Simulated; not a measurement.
# Ba7F16, r2SCAN: a self-consistent calculation at fixed positions

Program: an electronic-structure code (development build), plane waves with its own PAW datasets. The cell is a crystal's, with a point defect. It was generated, and needn't be a real material.

## Input

Lengths are in Å, energies in eV and positions fractional. Keys for the starting density, mixing and convergence are left out.

```yaml
crystal:
  lattice:
    - [0.0, 6.16079596, 6.16079596]
    - [6.16079596, 0.0, 6.16079596]
    - [6.16079596, 6.16079596, 0.0]
  atoms:
    - { symbol: Ba, position: [0.0, 0.0, 0.5] }
    - { symbol: Ba, position: [0.0, 0.5, 0.0] }
    - { symbol: Ba, position: [0.0, 0.5, 0.5] }
    - { symbol: Ba, position: [0.5, 0.0, 0.0] }
    - { symbol: Ba, position: [0.5, 0.0, 0.5] }
    - { symbol: Ba, position: [0.5, 0.5, 0.0] }
    - { symbol: Ba, position: [0.5, 0.5, 0.5] }
    - { symbol: F, position: [0.123989829, 0.123989829, 0.123989829], spin: 0.125 }
    - { symbol: F, position: [0.123989829, 0.123989829, 0.628030512], spin: 0.125 }
    - { symbol: F, position: [0.123989829, 0.628030512, 0.123989829], spin: 0.125 }
    - { symbol: F, position: [0.125, 0.625, 0.625] }
    - { symbol: F, position: [0.628030512, 0.123989829, 0.123989829], spin: 0.125 }
    - { symbol: F, position: [0.625, 0.125, 0.625] }
    - { symbol: F, position: [0.625, 0.625, 0.125] }
    - { symbol: F, position: [0.625, 0.625, 0.625] }
    - { symbol: F, position: [0.375, 0.375, 0.375] }
    - { symbol: F, position: [0.375, 0.375, 0.875] }
    - { symbol: F, position: [0.375, 0.875, 0.375] }
    - { symbol: F, position: [0.371969488, 0.876010171, 0.876010171], spin: 0.125 }
    - { symbol: F, position: [0.875, 0.375, 0.375] }
    - { symbol: F, position: [0.876010171, 0.371969488, 0.876010171], spin: 0.125 }
    - { symbol: F, position: [0.876010171, 0.876010171, 0.371969488], spin: 0.125 }
    - { symbol: F, position: [0.876010171, 0.876010171, 0.876010171], spin: 0.125 }
kpoints:
  mp_grid: { grid: [3, 3, 3], shift: [0.0, 0.0, 0.0] }
magnetization:
  spin_polarized: true
scf:
  occupations: { method: fermi_dirac }
hamiltonian:
  pseudopotentials: { kind: paw }
  xc: r2scan
basis:
  ecutwfc: 500
total_charge: -1
```

## Result

- Free energy: -54744.2108 eV per cell, -2380.1831 eV per atom (its zero depends on the PAW datasets)
- Energy extrapolated to zero smearing: -54744.0512 eV per cell
- Valence electrons: 183
- k-points at the start of the run: 4
- Spin: collinear
- Total spin moment of the cell: about 0.8 μB

Electrons near each atom are the smooth valence density's integral over a sphere (radii in Å: Ba 1.40, F 0.96). The spheres may overlap, only waves up to 11 Å⁻¹ are summed, and the values aren't ionic charges. The spin moments are the program's own, from other spheres that don't overlap.

| Atom | Electrons | Spin moment, μB |
|---|---|---|
| Ba 1 | 7.37 | 0.00 |
| Ba 2 | 7.37 | 0.00 |
| Ba 3 | 7.37 | 0.00 |
| Ba 4 | 7.37 | 0.00 |
| Ba 5 | 7.37 | 0.00 |
| Ba 6 | 7.37 | 0.00 |
| Ba 7 | 7.37 | 0.00 |
| F 8 | 6.67 | 0.10 |
| F 9 | 6.67 | 0.10 |
| F 10 | 6.67 | 0.10 |
| F 11 | 6.74 | 0.00 |
| F 12 | 6.67 | 0.10 |
| F 13 | 6.74 | 0.00 |
| F 14 | 6.74 | 0.00 |
| F 15 | 6.74 | 0.00 |
| F 16 | 6.74 | 0.00 |
| F 17 | 6.74 | 0.00 |
| F 18 | 6.74 | 0.00 |
| F 19 | 6.67 | 0.10 |
| F 20 | 6.74 | 0.00 |
| F 21 | 6.67 | 0.10 |
| F 22 | 6.67 | 0.10 |
| F 23 | 6.67 | 0.10 |

Long-wave Fourier components of the smooth valence density, as its integral over the cell times exp(-iG·r), in electrons:

| h k l | d, Å | Re | Im |
|---|---|---|---|
| 0 0 1 | 7.114 | -7.28 | 0.00 |
| 0 1 0 | 7.114 | -7.28 | 0.00 |
| 1 0 0 | 7.114 | -7.28 | 0.00 |
| 1 1 1 | 7.114 | -7.28 | 0.00 |
| 0 1 1 | 6.161 | -6.48 | 0.00 |
| 1 0 1 | 6.161 | -6.48 | 0.00 |
| 1 1 0 | 6.161 | -6.48 | 0.00 |
| 0 1 -1 | 4.356 | -5.62 | 0.00 |
| 1 0 -1 | 4.356 | -5.62 | 0.00 |
| 1 1 2 | 4.356 | -5.62 | 0.00 |
| 1 -1 0 | 4.356 | -5.62 | 0.00 |
| 1 2 1 | 4.356 | -5.62 | 0.00 |
| 2 1 1 | 4.356 | -5.62 | 0.00 |
| 0 1 2 | 3.715 | -4.59 | 0.00 |

This state isn't known to be the ground state.
